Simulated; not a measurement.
# PtRb2Cl6, a composed functional: a self-consistent calculation at fixed positions

Program: an electronic-structure code (development build), plane waves with its own PAW datasets. The cell is a known structure type with other elements put in, then strained and with its atoms displaced. It was generated, and needn't be a real material.

## Input

Lengths are in Å, energies in eV and positions fractional. Keys for the starting density, mixing and convergence are left out.

```yaml
crystal:
  lattice:
    - [0.008083, 4.888921, 4.569038]
    - [4.90025, -0.106863, 4.683984]
    - [4.826416, 4.930033, -0.033029]
  atoms:
    - { symbol: Pt, position: [0.002407, 0.991567, 0.00123] }
    - { symbol: Rb, position: [0.252983, 0.254203, 0.248313] }
    - { symbol: Rb, position: [0.756369, 0.756645, 0.738946] }
    - { symbol: Cl, position: [0.763313, 0.234902, 0.243867] }
    - { symbol: Cl, position: [0.242231, 0.763983, 0.235924] }
    - { symbol: Cl, position: [0.239752, 0.759634, 0.758893] }
    - { symbol: Cl, position: [0.765323, 0.234185, 0.764879] }
    - { symbol: Cl, position: [0.240372, 0.235403, 0.755815] }
    - { symbol: Cl, position: [0.758151, 0.755476, 0.250262] }
kpoints:
  mp_grid: { grid: [4, 3, 3], shift: [0.0, 0.5, 0.0] }
magnetization:
  spin_polarized: false
scf:
  occupations: { method: fermi_dirac, width: 0.0164 }
  lower_state_search: "off"
hamiltonian:
  pseudopotentials: { kind: paw }
  xc: { exchange: r2scan, correlation: pbe }
basis:
  ecutwfc: 500
```

## Result

- Free energy: -25605.2495 eV per cell, -2845.0277 eV per atom (its zero depends on the PAW datasets)
- Energy extrapolated to zero smearing: -25605.2495 eV per cell
- Valence electrons: 78
- k-points at the start of the run: 19
- Spin: not polarised

Electrons near each atom are the smooth valence density's integral over a sphere (radii in Å: Pt 1.40, Rb 1.40, Cl 1.28). The spheres may overlap, only waves up to 11 Å⁻¹ are summed, and the values aren't ionic charges.

| Atom | Electrons |
|---|---|
| Pt 1 | 17.25 |
| Rb 2 | 7.48 |
| Rb 3 | 7.48 |
| Cl 4 | 6.27 |
| Cl 5 | 6.27 |
| Cl 6 | 6.30 |
| Cl 7 | 6.27 |
| Cl 8 | 6.35 |
| Cl 9 | 6.36 |

Long-wave Fourier components of the smooth valence density, as its integral over the cell times exp(-iG·r), in electrons:

| h k l | d, Å | Re | Im |
|---|---|---|---|
| 0 1 0 | 5.675 | 18.1 | 0.83 |
| 0 0 1 | 5.561 | 16.5 | -0.15 |
| 1 1 1 | 5.512 | 17.8 | 0.43 |
| 1 0 0 | 5.494 | 17.6 | -0.25 |
| 1 0 1 | 4.961 | 12.6 | -0.55 |
| 0 1 1 | 4.858 | 12.4 | 0.63 |
| 1 1 0 | 4.641 | 12.2 | 0.87 |
| 1 -1 0 | 3.494 | 13.6 | -0.51 |
| 1 1 2 | 3.449 | 13.4 | 0.67 |
| 0 1 -1 | 3.442 | 13.3 | -0.25 |
| 1 2 1 | 3.385 | 13.2 | -0.16 |
| 2 1 1 | 3.338 | 13.1 | -0.21 |
| 1 0 -1 | 3.328 | 12.9 | -1.09 |
| 1 -1 1 | 3.009 | 9.60 | -0.81 |

This state isn't known to be the ground state.
